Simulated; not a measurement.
# Re2Sm, RPBE: a self-consistent calculation at fixed positions

Program: an electronic-structure code (development build), plane waves with its own PAW datasets. The cell is a known structure type with other elements put in, at an estimated volume. It was generated, and needn't be a real material.

## Input

Lengths are in Å, energies in eV and positions fractional. Keys for the starting density, mixing and convergence are left out.

```yaml
crystal:
  lattice:
    - [0.0, 4.174592, 0.0]
    - [4.174592, 0.0, 0.0]
    - [2.087296, 2.087296, -4.988001]
  atoms:
    - { symbol: Re, position: [0.75, 0.25, 0.5] }
    - { symbol: Re, position: [0.25, 0.75, 0.5] }
    - { symbol: Sm, position: [0.0, 0.0, 0.0] }
kpoints:
  mp_grid: { grid: [5, 5, 4], shift: [0.0, 0.0, 0.0] }
magnetization:
  spin_polarized: false
scf:
  occupations: { method: gaussian, width: 0.2779 }
  lower_state_search: "off"
hamiltonian:
  pseudopotentials: { kind: paw }
  xc: rpbe
basis:
  ecutwfc: 420
```

## Result

- Free energy: -30008.7124 eV per cell, -10002.9041 eV per atom (its zero depends on the PAW datasets)
- Energy extrapolated to zero smearing: -30008.2707 eV per cell
- Valence electrons: 46
- k-points at the start of the run: 33
- Spin: not polarised

Electrons near each atom are the smooth valence density's integral over a sphere (radii in Å: Re 1.40, Sm 1.40). The spheres may overlap, only waves up to 11 Å⁻¹ are summed, and the values aren't ionic charges.

| Atom | Electrons |
|---|---|
| Re 1 | 13.21 |
| Re 2 | 13.21 |
| Sm 3 | 13.62 |

Long-wave Fourier components of the smooth valence density, as its integral over the cell times exp(-iG·r), in electrons:

| h k l | d, Å | Re | Im |
|---|---|---|---|
| 0 0 1 | 4.988 | -11.4 | 0.00 |
| 0 1 0 | 3.851 | 10.6 | 0.00 |
| 0 1 1 | 3.851 | 10.6 | 0.00 |
| 1 0 0 | 3.851 | 10.6 | 0.00 |
| 1 0 1 | 3.851 | 10.6 | 0.00 |
| 1 1 1 | 2.952 | -7.42 | 0.00 |
| 1 -1 0 | 2.952 | -7.42 | 0.00 |
| 0 1 2 | 2.601 | 7.35 | 0.00 |
| 0 1 -1 | 2.601 | 7.35 | 0.00 |
| 1 0 2 | 2.601 | 7.35 | 0.00 |
| 1 0 -1 | 2.601 | 7.35 | 0.00 |
| 1 1 0 | 2.540 | 20.6 | 0.00 |
| 1 1 2 | 2.540 | 20.6 | 0.00 |
| 1 -1 1 | 2.540 | 20.6 | 0.00 |

This state isn't known to be the ground state.
